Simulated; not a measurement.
# SnH6K2C6, PBE: a self-consistent calculation at fixed positions

Program: an electronic-structure code (development build), plane waves with its own PAW datasets. The cell is a known structure type with other elements put in, then strained and with its atoms displaced. It was generated, and needn't be a real material.

## Input

Lengths are in Å, energies in eV and positions fractional. Keys for the starting density, mixing and convergence are left out.

```yaml
crystal:
  lattice:
    - [3.401337, 1.906623, 4.337439]
    - [-3.204268, 1.866882, 4.204104]
    - [0.064118, -3.810254, 4.287013]
  atoms:
    - { symbol: Sn, position: [0.998329, 0.9997, 0.013582] }
    - { symbol: H, position: [0.246598, 0.354916, 0.781529] }
    - { symbol: H, position: [0.804778, 0.211699, 0.36722] }
    - { symbol: H, position: [0.368201, 0.796551, 0.232919] }
    - { symbol: H, position: [0.767639, 0.637843, 0.203174] }
    - { symbol: H, position: [0.193735, 0.760998, 0.648055] }
    - { symbol: H, position: [0.63127, 0.200335, 0.766995] }
    - { symbol: K, position: [0.285648, 0.288433, 0.288456] }
    - { symbol: K, position: [0.712815, 0.699958, 0.71918] }
    - { symbol: C, position: [0.297392, 0.180631, 0.797586] }
    - { symbol: C, position: [0.793173, 0.303531, 0.174268] }
    - { symbol: C, position: [0.172408, 0.820542, 0.293099] }
    - { symbol: C, position: [0.69742, 0.815878, 0.206186] }
    - { symbol: C, position: [0.196924, 0.714673, 0.823118] }
    - { symbol: C, position: [0.80182, 0.194111, 0.71868] }
kpoints:
  mp_grid: { grid: [4, 4, 4], shift: [0.5, 0.0, 0.5] }
magnetization:
  spin_polarized: false
scf:
  occupations: { method: fermi_dirac }
  lower_state_search: "off"
hamiltonian:
  pseudopotentials: { kind: paw }
  xc: pbe
basis:
  ecutwfc: 420
```

## Result

- Free energy: -10672.4638 eV per cell, -711.4976 eV per atom (its zero depends on the PAW datasets)
- Energy extrapolated to zero smearing: -10672.2965 eV per cell
- Valence electrons: 62
- k-points at the start of the run: 32
- Spin: not polarised

Electrons near each atom are the smooth valence density's integral over a sphere (radii in Å: Sn 1.40, H 0.66, K 1.40, C 1.06). The spheres may overlap, only waves up to 11 Å⁻¹ are summed, and the values aren't ionic charges.

| Atom | Electrons |
|---|---|
| Sn 1 | 13.26 |
| H 2 | 1.15 |
| H 3 | 0.90 |
| H 4 | 0.93 |
| H 5 | 1.08 |
| H 6 | 1.06 |
| H 7 | 1.11 |
| K 8 | 7.90 |
| K 9 | 7.91 |
| C 10 | 3.89 |
| C 11 | 3.76 |
| C 12 | 3.80 |
| C 13 | 3.84 |
| C 14 | 3.86 |
| C 15 | 3.82 |

Long-wave Fourier components of the smooth valence density, as its integral over the cell times exp(-iG·r), in electrons:

| h k l | d, Å | Re | Im |
|---|---|---|---|
| 1 0 0 | 5.305 | 10.2 | 0.33 |
| 0 0 1 | 5.218 | 11.1 | -0.75 |
| 0 1 0 | 5.123 | 10.6 | -0.09 |
| 1 0 1 | 4.334 | 4.69 | -0.59 |
| 1 1 1 | 4.274 | 12.2 | -0.71 |
| 1 1 0 | 4.245 | 5.10 | -0.28 |
| 0 1 1 | 4.210 | 4.86 | -1.09 |
| 1 0 -1 | 3.309 | 13.1 | 1.44 |
| 1 -1 0 | 3.301 | 13.3 | -1.14 |
| 0 1 -1 | 3.275 | 12.6 | 1.26 |
| 2 1 1 | 2.838 | 8.82 | -0.70 |
| 1 1 2 | 2.801 | 8.81 | -1.04 |
| 1 -1 1 | 2.796 | 6.38 | -1.09 |
| 1 -1 -1 | 2.783 | 5.36 | 1.05 |

This state isn't known to be the ground state.
